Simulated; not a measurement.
# I2Mg2O8H2, r2SCAN: a self-consistent calculation at fixed positions

Program: an electronic-structure code (development build), plane waves with its own PAW datasets. The cell is a known structure type with other elements put in, at an estimated volume. It was generated, and needn't be a real material.

## Input

Lengths are in Å, energies in eV and positions fractional. Keys for the starting density, mixing and convergence are left out.

```yaml
crystal:
  lattice:
    - [4.742723, 0.0, 0.0]
    - [2.371361, -5.698934, 0.0]
    - [0.00213, 0.0, -6.420175]
  atoms:
    - { symbol: I, position: [0.77094, 0.38992, 0.6449] }
    - { symbol: I, position: [0.16086, 0.61008, 0.1449] }
    - { symbol: Mg, position: [0.4641, 0.0024, 0.8962] }
    - { symbol: Mg, position: [0.4665, 0.9976, 0.3962] }
    - { symbol: O, position: [0.7014, 0.1132, 0.6455] }
    - { symbol: O, position: [0.8146, 0.8868, 0.1455] }
    - { symbol: O, position: [0.0416, 0.3128, 0.4301] }
    - { symbol: O, position: [0.3544, 0.6872, 0.9301] }
    - { symbol: O, position: [0.5753, 0.3174, 0.4285] }
    - { symbol: O, position: [0.8927, 0.6826, 0.9285] }
    - { symbol: O, position: [0.2081, 0.1758, 0.1468] }
    - { symbol: O, position: [0.3839, 0.8242, 0.6468] }
    - { symbol: H, position: [0.035, 0.33, 0.14] }
    - { symbol: H, position: [0.365, 0.67, 0.64] }
kpoints:
  mp_grid: { grid: [4, 3, 3], shift: [0.0, 0.0, 0.5] }
magnetization:
  spin_polarized: false
scf:
  occupations: { method: fermi_dirac, width: 0.0467 }
  lower_state_search: "off"
hamiltonian:
  pseudopotentials: { kind: paw }
  xc: r2scan
basis:
  ecutwfc: 500
```

## Result

- Free energy: -23471.2647 eV per cell, -1676.5189 eV per atom (its zero depends on the PAW datasets)
- Energy extrapolated to zero smearing: -23471.2568 eV per cell
- Valence electrons: 104
- k-points at the start of the run: 19
- Spin: not polarised

Electrons near each atom are the smooth valence density's integral over a sphere (radii in Å: I 1.40, Mg 1.40, O 0.95, H 0.66). The spheres may overlap, only waves up to 11 Å⁻¹ are summed, and the values aren't ionic charges.

| Atom | Electrons |
|---|---|
| I 1 | 16.03 |
| I 2 | 16.03 |
| Mg 3 | 9.23 |
| Mg 4 | 9.23 |
| O 5 | 5.76 |
| O 6 | 5.76 |
| O 7 | 5.78 |
| O 8 | 5.78 |
| O 9 | 5.78 |
| O 10 | 5.78 |
| O 11 | 5.86 |
| O 12 | 5.86 |
| H 13 | 1.03 |
| H 14 | 1.03 |

Long-wave Fourier components of the smooth valence density, as its integral over the cell times exp(-iG·r), in electrons:

| h k l | d, Å | Re | Im |
|---|---|---|---|
| 0 1 0 | 5.699 | -0.43 | 0.00 |
| 1 0 0 | 4.379 | -7.93 | -0.98 |
| 1 1 0 | 4.379 | -7.93 | -0.98 |
| 0 1 1 | 4.262 | 1.14 | 24.7 |
| 0 1 -1 | 4.262 | -1.14 | 24.7 |
| 1 0 1 | 3.618 | -7.78 | -25.9 |
| 1 1 1 | 3.618 | 7.78 | 25.9 |
| 1 0 -1 | 3.617 | 25.7 | -4.40 |
| 1 1 -1 | 3.617 | -25.7 | 4.41 |
| 0 0 2 | 3.210 | 5.26 | -10.8 |
| 1 2 0 | 2.965 | -31.8 | -1.04 |
| 1 -1 0 | 2.965 | -31.8 | -1.04 |
| 0 2 0 | 2.849 | 1.33 | 0.00 |
| 0 1 2 | 2.797 | 0.29 | 12.2 |

This state isn't known to be the ground state.
